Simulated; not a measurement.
# O8Na4Mn4, PBE +U: a self-consistent calculation at fixed positions

Program: an electronic-structure code (development build), plane waves with its own PAW datasets. The cell matches entry 1527537 of the Crystallography Open Database, at 1.040 times its volume per atom.

## Input

Lengths are in Å, energies in eV and positions fractional. Keys for the starting density, mixing and convergence are left out.

```yaml
crystal:
  lattice:
    - [2.89643241, 0.0, 0.0]
    - [0.0, 12.84196475, 0.0]
    - [0.0, 0.0, 4.84764921]
  atoms:
    - { symbol: O, position: [0.25, 0.086, 0.75], spin: 0.0 }
    - { symbol: O, position: [0.25, 0.586, 0.75], spin: 0.0 }
    - { symbol: O, position: [0.75, 0.414, 0.25], spin: 0.0 }
    - { symbol: O, position: [0.75, 0.914, 0.25], spin: 0.0 }
    - { symbol: Na, position: [0.25, 0.0665, 0.25], spin: 0.0 }
    - { symbol: Na, position: [0.25, 0.5665, 0.25], spin: 0.0 }
    - { symbol: Na, position: [0.75, 0.4335, 0.75], spin: 0.0 }
    - { symbol: Na, position: [0.75, 0.9335, 0.75], spin: 0.0 }
    - { symbol: O, position: [0.25, 0.291, 0.75], spin: 0.0 }
    - { symbol: O, position: [0.25, 0.791, 0.75], spin: 0.0 }
    - { symbol: O, position: [0.75, 0.209, 0.25], spin: 0.0 }
    - { symbol: O, position: [0.75, 0.709, 0.25], spin: 0.0 }
    - { symbol: Mn, position: [0.25, 0.31325, 0.25], spin: 4.5 }
    - { symbol: Mn, position: [0.25, 0.81325, 0.25], spin: 4.5 }
    - { symbol: Mn, position: [0.75, 0.18675, 0.75], spin: 4.5 }
    - { symbol: Mn, position: [0.75, 0.68675, 0.75], spin: 4.5 }
kpoints:
  mp_grid: { grid: [6, 2, 4], shift: [0.5, 0.5, 0.5] }
magnetization:
  spin_polarized: true
scf:
  occupations: { method: gaussian, width: 0.0425 }
  lower_state_search: full
hamiltonian:
  pseudopotentials: { kind: paw }
  xc: pbe
  hubbard:
    projectors: all-electron-ortho-atomic
    sites: [{ species: Mn, l: d, u_eff: 1.05 }]
basis:
  ecutwfc: 420
```

## Result

- Free energy: -26085.9951 eV per cell, -1630.3747 eV per atom (its zero depends on the PAW datasets)
- Energy extrapolated to zero smearing: -26085.9951 eV per cell
- Valence electrons: 144
- k-points at the start of the run: 24 (the crystal's symmetry wasn't imposed)
- Spin: collinear
- Total spin moment of the cell: about 0.0 μB

Electrons near each atom are the smooth valence density's integral over a sphere (radii in Å: O 0.95, Na 1.40, Mn 1.40). The spheres may overlap, only waves up to 11 Å⁻¹ are summed, and the values aren't ionic charges. The spin moments are the program's own, from other spheres that don't overlap.

| Atom | Electrons | Spin moment, μB |
|---|---|---|
| O 1 | 5.69 | 0.04 |
| O 2 | 5.69 | -0.04 |
| O 3 | 5.69 | -0.04 |
| O 4 | 5.69 | 0.04 |
| Na 5 | 8.48 | 0.00 |
| Na 6 | 8.48 | 0.00 |
| Na 7 | 8.48 | 0.00 |
| Na 8 | 8.48 | 0.00 |
| O 9 | 5.68 | -0.06 |
| O 10 | 5.68 | 0.06 |
| O 11 | 5.68 | 0.06 |
| O 12 | 5.68 | -0.06 |
| Mn 13 | 14.85 | -3.22 |
| Mn 14 | 14.85 | 3.22 |
| Mn 15 | 14.85 | 3.22 |
| Mn 16 | 14.85 | -3.22 |

Long-wave Fourier components of the smooth valence density, as its integral over the cell times exp(-iG·r), in electrons:

| h k l | d, Å | Re | Im |
|---|---|---|---|
| 0 2 0 | 6.421 | -24.9 | 0.00 |
| 0 2 1 | 3.869 | 19.5 | 0.00 |
| 0 2 -1 | 3.869 | -19.5 | 0.00 |
| 0 4 0 | 3.211 | -4.46 | 0.00 |
| 0 4 1 | 2.677 | -35.2 | 0.00 |
| 0 4 -1 | 2.677 | 35.2 | 0.00 |
| 1 2 0 | 2.640 | 1.76 | 0.00 |
| 1 -2 0 | 2.640 | -1.76 | 0.00 |
| 1 0 1 | 2.486 | -29.5 | 0.00 |
| 1 0 -1 | 2.486 | 29.5 | 0.00 |
| 0 0 2 | 2.424 | -89.9 | 0.00 |
| 1 2 1 | 2.319 | 2.49 | 0.00 |
| 1 2 -1 | 2.319 | -2.49 | 0.00 |
| 1 -2 1 | 2.319 | 2.49 | 0.00 |

This state isn't known to be the ground state.
